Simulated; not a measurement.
# Si2Ag2Sr, PBE: a self-consistent calculation at fixed positions

Program: an electronic-structure code (development build), plane waves with its own PAW datasets. The cell is strained, with displaced atoms. It was generated, and needn't be a real material.

## Input

Lengths are in Å, energies in eV and positions fractional. Keys for the starting density, mixing and convergence are left out.

```yaml
crystal:
  lattice:
    - [0.001411, 4.497431, 0.078627]
    - [4.197817, 0.001411, -0.006555]
    - [2.107456, 2.155356, -5.162408]
  atoms:
    - { symbol: Si, position: [0.39698, 0.412842, 0.21148] }
    - { symbol: Si, position: [0.659922, 0.620844, 0.753763] }
    - { symbol: Ag, position: [0.774747, 0.25518, 0.513619] }
    - { symbol: Ag, position: [0.27815, 0.791582, 0.448061] }
    - { symbol: Sr, position: [0.028271, 0.008868, 0.97919] }
kpoints:
  mp_grid: { grid: [4, 5, 4], shift: [0.0, 0.5, 0.0] }
magnetization:
  spin_polarized: false
scf:
  occupations: { method: fermi_dirac }
  lower_state_search: "off"
hamiltonian:
  pseudopotentials: { kind: paw }
  xc: pbe
basis:
  ecutwfc: 420
```

## Result

- Free energy: -19998.1036 eV per cell, -3999.6207 eV per atom (its zero depends on the PAW datasets)
- Energy extrapolated to zero smearing: -19998.0832 eV per cell
- Valence electrons: 56
- k-points at the start of the run: 42
- Spin: not polarised

Electrons near each atom are the smooth valence density's integral over a sphere (radii in Å: Si 1.40, Ag 1.40, Sr 1.40). The spheres may overlap, only waves up to 11 Å⁻¹ are summed, and the values aren't ionic charges.

| Atom | Electrons |
|---|---|
| Si 1 | 3.47 |
| Si 2 | 3.47 |
| Ag 3 | 18.27 |
| Ag 4 | 18.27 |
| Sr 5 | 8.10 |

Long-wave Fourier components of the smooth valence density, as its integral over the cell times exp(-iG·r), in electrons:

| h k l | d, Å | Re | Im |
|---|---|---|---|
| 0 0 1 | 5.196 | -23.8 | -2.81 |
| 1 0 0 | 4.180 | 3.11 | -0.56 |
| 1 0 1 | 4.073 | -2.93 | 0.21 |
| 0 1 1 | 3.896 | 6.03 | 0.38 |
| 0 1 0 | 3.888 | 6.35 | -0.51 |
| 1 1 1 | 3.069 | -18.1 | 4.02 |
| 1 -1 0 | 3.067 | -18.6 | -0.25 |
| 1 0 -1 | 2.792 | 9.99 | -3.04 |
| 1 0 2 | 2.698 | 13.7 | 1.04 |
| 0 1 2 | 2.676 | -2.03 | 0.27 |
| 1 -1 -1 | 2.672 | 26.4 | -4.16 |
| 1 1 0 | 2.668 | 25.6 | -7.96 |
| 0 1 -1 | 2.668 | -2.46 | 1.04 |
| 1 1 2 | 2.618 | 25.6 | -1.48 |

This state isn't known to be the ground state.
